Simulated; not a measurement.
# Pd6Cd2, r2SCAN: a self-consistent calculation at fixed positions

Program: an electronic-structure code (development build), plane waves with its own PAW datasets. The cell is a known structure type with other elements put in, at an estimated volume. It was generated, and needn't be a real material.

## Input

Lengths are in Å, energies in eV and positions fractional. Keys for the starting density, mixing and convergence are left out.

```yaml
crystal:
  lattice:
    - [0.0, 0.0, 6.25809796]
    - [5.03902001, -3.56821411, 3.12904848]
    - [5.03902001, 3.56821411, -3.12904848]
  atoms:
    - { symbol: Pd, position: [0.5, 0.0, 0.5] }
    - { symbol: Pd, position: [0.0, 0.0, 0.5] }
    - { symbol: Pd, position: [0.5, 0.5, 0.0] }
    - { symbol: Pd, position: [0.0, 0.5, 0.0] }
    - { symbol: Cd, position: [0.5, 0.0, 0.0] }
    - { symbol: Pd, position: [0.5, 0.5, 0.5] }
    - { symbol: Pd, position: [0.0, 0.5, 0.5] }
    - { symbol: Cd, position: [0.0, 0.0, 0.0] }
kpoints:
  mp_grid: { grid: [4, 3, 3], shift: [0.5, 0.5, 0.5] }
magnetization:
  spin_polarized: false
scf:
  occupations: { method: fermi_dirac }
  lower_state_search: "off"
hamiltonian:
  pseudopotentials: { kind: paw }
  xc: r2scan
basis:
  ecutwfc: 500
```

## Result

- Free energy: -58442.4204 eV per cell, -7305.3026 eV per atom (its zero depends on the PAW datasets)
- Energy extrapolated to zero smearing: -58442.2482 eV per cell
- Valence electrons: 148
- k-points at the start of the run: 12
- Spin: not polarised

Electrons near each atom are the smooth valence density's integral over a sphere (radii in Å: Pd 1.40, Cd 1.40). The spheres may overlap, only waves up to 11 Å⁻¹ are summed, and the values aren't ionic charges.

| Atom | Electrons |
|---|---|
| Pd 1 | 16.86 |
| Pd 2 | 16.86 |
| Pd 3 | 16.86 |
| Pd 4 | 16.86 |
| Cd 5 | 18.46 |
| Pd 6 | 16.84 |
| Pd 7 | 16.84 |
| Cd 8 | 18.46 |

Long-wave Fourier components of the smooth valence density, as its integral over the cell times exp(-iG·r), in electrons:

| h k l | d, Å | Re | Im |
|---|---|---|---|
| 0 0 1 | 5.824 | 3.46 | 0.00 |
| 0 1 0 | 5.824 | 3.46 | 0.00 |
| 0 1 1 | 5.039 | 3.38 | 0.00 |
| 0 1 -1 | 3.568 | 3.43 | 0.00 |
| 2 1 -1 | 3.129 | 3.45 | 0.00 |
| 0 1 2 | 3.039 | 3.48 | 0.00 |
| 0 2 1 | 3.039 | 3.48 | 0.00 |
| 0 0 2 | 2.912 | 94.6 | 0.00 |
| 0 2 0 | 2.912 | 94.6 | 0.00 |
| 2 0 -1 | 2.756 | 3.54 | 0.00 |
| 2 1 0 | 2.756 | 3.54 | 0.00 |
| 2 1 -2 | 2.756 | 3.52 | 0.00 |
| 2 2 -1 | 2.756 | 3.52 | 0.00 |
| 2 0 -2 | 2.658 | 87.6 | 0.00 |

This state isn't known to be the ground state.
